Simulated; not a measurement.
# WMg15O16, PBE +U: a self-consistent calculation at fixed positions

Program: an electronic-structure code (development build), plane waves with its own PAW datasets. The cell is a crystal's, with a point defect. It was generated, and needn't be a real material.

## Input

Lengths are in Å, energies in eV and positions fractional. Keys for the starting density, mixing and convergence are left out.

```yaml
crystal:
  lattice:
    - [-4.26412606, 4.26412606, 4.26412606]
    - [4.26412606, -4.26412606, 4.26412606]
    - [4.26412606, 4.26412606, -4.26412606]
  atoms:
    - { symbol: W, position: [0.0, 0.0, 0.0], spin: 2.0 }
    - { symbol: Mg, position: [0.0, 0.25, 0.75] }
    - { symbol: Mg, position: [0.0, 0.5, 0.5] }
    - { symbol: Mg, position: [0.0, 0.75, 0.25] }
    - { symbol: Mg, position: [0.25, 0.0, 0.75] }
    - { symbol: Mg, position: [0.25, 0.25, 0.5] }
    - { symbol: Mg, position: [0.25, 0.5, 0.25] }
    - { symbol: Mg, position: [0.25, 0.75, 0.0] }
    - { symbol: Mg, position: [0.5, 0.0, 0.5] }
    - { symbol: Mg, position: [0.5, 0.25, 0.25] }
    - { symbol: Mg, position: [0.5, 0.5, 0.0] }
    - { symbol: Mg, position: [0.5, 0.75, 0.75] }
    - { symbol: Mg, position: [0.75, 0.0, 0.25] }
    - { symbol: Mg, position: [0.75, 0.25, 0.0] }
    - { symbol: Mg, position: [0.75, 0.5, 0.75] }
    - { symbol: Mg, position: [0.75, 0.75, 0.5] }
    - { symbol: O, position: [0.5, 0.5, 0.5] }
    - { symbol: O, position: [0.5, 0.75, 0.25] }
    - { symbol: O, position: [0.5, 0.0, 0.0] }
    - { symbol: O, position: [0.5, 0.25, 0.75] }
    - { symbol: O, position: [0.75, 0.5, 0.25] }
    - { symbol: O, position: [0.75, 0.75, 0.0] }
    - { symbol: O, position: [0.75, 0.0, 0.75] }
    - { symbol: O, position: [0.75, 0.25, 0.5] }
    - { symbol: O, position: [0.0, 0.5, 0.0] }
    - { symbol: O, position: [0.0, 0.75, 0.75] }
    - { symbol: O, position: [0.0, 0.0, 0.5] }
    - { symbol: O, position: [0.0, 0.25, 0.25] }
    - { symbol: O, position: [0.25, 0.5, 0.75] }
    - { symbol: O, position: [0.25, 0.75, 0.5] }
    - { symbol: O, position: [0.25, 0.0, 0.25] }
    - { symbol: O, position: [0.25, 0.25, 0.0] }
kpoints:
  mp_grid: { grid: [3, 3, 3], shift: [0.5, 0.5, 0.5] }
magnetization:
  spin_polarized: true
scf:
  occupations: { method: fermi_dirac, width: 0.0263 }
hamiltonian:
  pseudopotentials: { kind: paw }
  xc: pbe
  hubbard:
    projectors: all-electron-ortho-atomic
    sites: [{ species: W, l: d, u_eff: 5.94 }]
basis:
  ecutwfc: 420
total_charge: 2
```

## Result

- Free energy: -48379.1019 eV per cell, -1511.8469 eV per atom (its zero depends on the PAW datasets)
- Energy extrapolated to zero smearing: -48379.1019 eV per cell
- Valence electrons: 258
- k-points at the start of the run: 14 (the crystal's symmetry wasn't imposed)
- Spin: collinear

Electrons near each atom are the smooth valence density's integral over a sphere (radii in Å: W 1.40, Mg 1.40, O 0.95). The spheres may overlap, only waves up to 11 Å⁻¹ are summed, and the values aren't ionic charges. The spin moments are the program's own, from other spheres that don't overlap.

| Atom | Electrons | Spin moment, μB |
|---|---|---|
| W 1 | 12.35 | 1.06 |
| Mg 2 | 9.55 | 0.00 |
| Mg 3 | 9.50 | 0.00 |
| Mg 4 | 9.55 | 0.00 |
| Mg 5 | 9.55 | 0.00 |
| Mg 6 | 9.55 | 0.00 |
| Mg 7 | 9.55 | 0.00 |
| Mg 8 | 9.55 | 0.00 |
| Mg 9 | 9.50 | 0.00 |
| Mg 10 | 9.55 | 0.00 |
| Mg 11 | 9.50 | 0.00 |
| Mg 12 | 9.55 | 0.00 |
| Mg 13 | 9.55 | 0.00 |
| Mg 14 | 9.55 | 0.00 |
| Mg 15 | 9.55 | 0.00 |
| Mg 16 | 9.55 | 0.00 |
| O 17 | 5.75 | 0.00 |
| O 18 | 5.75 | 0.00 |
| O 19 | 5.75 | 0.00 |
| O 20 | 5.75 | 0.00 |
| O 21 | 5.75 | 0.00 |
| O 22 | 5.77 | 0.02 |
| O 23 | 5.77 | 0.02 |
| O 24 | 5.75 | 0.00 |
| O 25 | 5.75 | 0.00 |
| O 26 | 5.77 | 0.02 |
| O 27 | 5.75 | 0.00 |
| O 28 | 5.77 | 0.02 |
| O 29 | 5.75 | 0.00 |
| O 30 | 5.75 | 0.00 |
| O 31 | 5.77 | 0.02 |
| O 32 | 5.77 | 0.02 |

Eigenvalues of the Hubbard occupation matrices (spin up; spin down):

- W 1 5d: 0.23 0.34 0.34 1.00 1.00; 0.15 0.15 0.18 0.30 0.30

Long-wave Fourier components of the smooth valence density, as its integral over the cell times exp(-iG·r), in electrons:

| h k l | d, Å | Re | Im |
|---|---|---|---|
| 0 0 1 | 6.030 | 2.36 | 0.00 |
| 0 1 0 | 6.030 | 2.39 | 0.00 |
| 0 1 -1 | 6.030 | 2.39 | 0.00 |
| 1 0 0 | 6.030 | 2.36 | 0.00 |
| 1 0 -1 | 6.030 | 2.36 | 0.00 |
| 1 -1 0 | 6.030 | 2.39 | 0.00 |
| 1 1 -1 | 4.264 | 1.31 | 0.00 |
| 1 -1 1 | 4.264 | 1.31 | 0.00 |
| 1 -1 -1 | 4.264 | 1.31 | 0.00 |
| 0 1 1 | 3.482 | 0.91 | 0.00 |
| 0 1 -2 | 3.482 | 0.91 | 0.00 |
| 0 2 -1 | 3.482 | 0.97 | 0.00 |
| 1 0 1 | 3.482 | 0.86 | 0.00 |
| 1 0 -2 | 3.482 | 0.86 | 0.00 |

This state isn't known to be the ground state.
